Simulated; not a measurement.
# Pb2W2Pd8, a composed functional: a self-consistent calculation at fixed positions

Program: an electronic-structure code (development build), plane waves with its own PAW datasets. The cell is a known structure type with other elements put in, at an estimated volume. It was generated, and needn't be a real material.

## Input

Lengths are in Å, energies in eV and positions fractional. Keys for the starting density, mixing and convergence are left out.

```yaml
crystal:
  lattice:
    - [5.450086, 3.428464, 0.0]
    - [5.450086, -3.428464, 0.0]
    - [0.218088, 0.0, -5.453535]
  atoms:
    - { symbol: Pb, position: [0.259, 0.259, 0.5142] }
    - { symbol: Pb, position: [0.741, 0.741, 0.4858] }
    - { symbol: W, position: [0.7716, 0.2284, 0.0] }
    - { symbol: W, position: [0.2284, 0.7716, 0.0] }
    - { symbol: Pd, position: [0.3953, 0.9055, 0.6988] }
    - { symbol: Pd, position: [0.0945, 0.6047, 0.3012] }
    - { symbol: Pd, position: [0.6047, 0.0945, 0.3012] }
    - { symbol: Pd, position: [0.9055, 0.3953, 0.6988] }
    - { symbol: Pd, position: [0.1141, 0.1141, 0.2209] }
    - { symbol: Pd, position: [0.8859, 0.8859, 0.7791] }
    - { symbol: Pd, position: [0.4023, 0.4023, 0.8025] }
    - { symbol: Pd, position: [0.5977, 0.5977, 0.1975] }
kpoints:
  mp_grid: { grid: [3, 3, 4], shift: [0.5, 0.5, 0.0] }
magnetization:
  spin_polarized: false
scf:
  occupations: { method: fermi_dirac, width: 0.0423 }
  lower_state_search: "off"
hamiltonian:
  pseudopotentials: { kind: paw }
  xc: { exchange: rpbe, correlation: lyp }
basis:
  ecutwfc: 420
```

## Result

- Free energy: -100377.0214 eV per cell, -8364.7518 eV per atom (its zero depends on the PAW datasets)
- Energy extrapolated to zero smearing: -100376.9982 eV per cell
- Valence electrons: 200
- k-points at the start of the run: 14
- Spin: not polarised

Electrons near each atom are the smooth valence density's integral over a sphere (radii in Å: Pb 1.40, W 1.40, Pd 1.40). The spheres may overlap, only waves up to 11 Å⁻¹ are summed, and the values aren't ionic charges.

| Atom | Electrons |
|---|---|
| Pb 1 | 13.54 |
| Pb 2 | 13.54 |
| W 3 | 13.20 |
| W 4 | 13.20 |
| Pd 5 | 18.04 |
| Pd 6 | 18.04 |
| Pd 7 | 18.04 |
| Pd 8 | 18.04 |
| Pd 9 | 17.86 |
| Pd 10 | 17.86 |
| Pd 11 | 17.79 |
| Pd 12 | 17.79 |

Long-wave Fourier components of the smooth valence density, as its integral over the cell times exp(-iG·r), in electrons:

| h k l | d, Å | Re | Im |
|---|---|---|---|
| 0 1 0 | 5.803 | 1.02 | 0.00 |
| 1 0 0 | 5.803 | 1.02 | 0.00 |
| 0 0 1 | 5.454 | -3.83 | 0.00 |
| 1 1 0 | 5.446 | -4.64 | 0.00 |
| 0 1 1 | 4.017 | 0.04 | 0.00 |
| 1 0 1 | 4.017 | 0.04 | 0.00 |
| 1 1 1 | 3.933 | 44.5 | 0.00 |
| 0 1 -1 | 3.932 | -0.50 | 0.00 |
| 1 0 -1 | 3.932 | -0.50 | 0.00 |
| 1 1 -1 | 3.779 | 47.0 | 0.00 |
| 1 -1 0 | 3.429 | 0.96 | 0.00 |
| 1 2 0 | 3.208 | -3.50 | 0.00 |
| 2 1 0 | 3.208 | -3.50 | 0.00 |
| 1 -1 1 | 2.902 | -2.06 | 0.00 |

This state isn't known to be the ground state.
